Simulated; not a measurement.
# B4Zn4Ba2, a composed functional: a self-consistent calculation at fixed positions

Program: an electronic-structure code (development build), plane waves with its own PAW datasets. The cell is a known structure type with other elements put in, at an estimated volume. It was generated, and needn't be a real material.

## Input

Lengths are in Å, energies in eV and positions fractional. Keys for the starting density, mixing and convergence are left out.

```yaml
crystal:
  lattice:
    - [4.149358, 0.0, 0.0]
    - [0.0, 4.149358, 0.0]
    - [0.0, 0.0, 10.023929]
  atoms:
    - { symbol: B, position: [0.0, 0.5, 0.866] }
    - { symbol: B, position: [0.5, 0.0, 0.134] }
    - { symbol: Zn, position: [0.0, 0.5, 0.614] }
    - { symbol: Zn, position: [0.5, 0.0, 0.386] }
    - { symbol: Ba, position: [0.0, 0.5, 0.248] }
    - { symbol: Ba, position: [0.5, 0.0, 0.752] }
    - { symbol: B, position: [0.0, 0.0, 0.5] }
    - { symbol: B, position: [0.5, 0.5, 0.5] }
    - { symbol: Zn, position: [0.0, 0.0, 0.0] }
    - { symbol: Zn, position: [0.5, 0.5, 0.0] }
kpoints:
  mp_grid: { grid: [3, 3, 1], shift: [0, 0, 0] }
magnetization:
  spin_polarized: false
scf:
  occupations: { method: cold, width: 0.2569 }
hamiltonian:
  pseudopotentials: { kind: paw }
  xc: { exchange: pbe, correlation: pbe, exx: { coeff: 0.377 } }
basis:
  ecutwfc: 420
```

## Result

The hybrid ran on the mesh above. Its free energy and density were then corrected to a 4×4×2 mesh, by adding the change that a PBE run showed between the two meshes.

- Free energy: -25804.7875 eV per cell, -2580.4787 eV per atom (its zero depends on the PAW datasets)
- Valence electrons: 80
- k-points at the start of the run: 3
- Spin: not polarised

Electrons near each atom are the smooth valence density's integral over a sphere (radii in Å: B 1.15, Zn 1.40, Ba 1.40). The spheres may overlap, only waves up to 11 Å⁻¹ are summed, and the values aren't ionic charges.

| Atom | Electrons |
|---|---|
| B 1 | 2.32 |
| B 2 | 2.32 |
| Zn 3 | 11.40 |
| Zn 4 | 11.40 |
| Ba 5 | 7.46 |
| Ba 6 | 7.46 |
| B 7 | 2.30 |
| B 8 | 2.30 |
| Zn 9 | 11.30 |
| Zn 10 | 11.30 |

Long-wave Fourier components of the smooth valence density, as its integral over the cell times exp(-iG·r), in electrons:

| h k l | d, Å | Re | Im |
|---|---|---|---|
| 0 0 1 | 10.024 | 4.03 | 0.00 |
| 0 0 2 | 5.012 | 14.5 | 0.00 |
| 0 1 1 | 3.834 | 0.00 | -5.33 |
| 0 1 -1 | 3.834 | 0.00 | 5.33 |
| 1 0 1 | 3.834 | 0.00 | 5.33 |
| 1 0 -1 | 3.834 | 0.00 | -5.33 |
| 0 0 3 | 3.341 | 21.8 | 0.00 |
| 0 1 2 | 3.196 | 0.00 | 14.6 |
| 0 1 -2 | 3.196 | 0.00 | -14.6 |
| 1 0 2 | 3.196 | 0.00 | -14.6 |
| 1 0 -2 | 3.196 | 0.00 | 14.6 |
| 1 1 0 | 2.934 | -6.49 | 0.00 |
| 1 -1 0 | 2.934 | -6.49 | 0.00 |
| 1 1 1 | 2.816 | 24.7 | 0.00 |

This state isn't known to be the ground state.
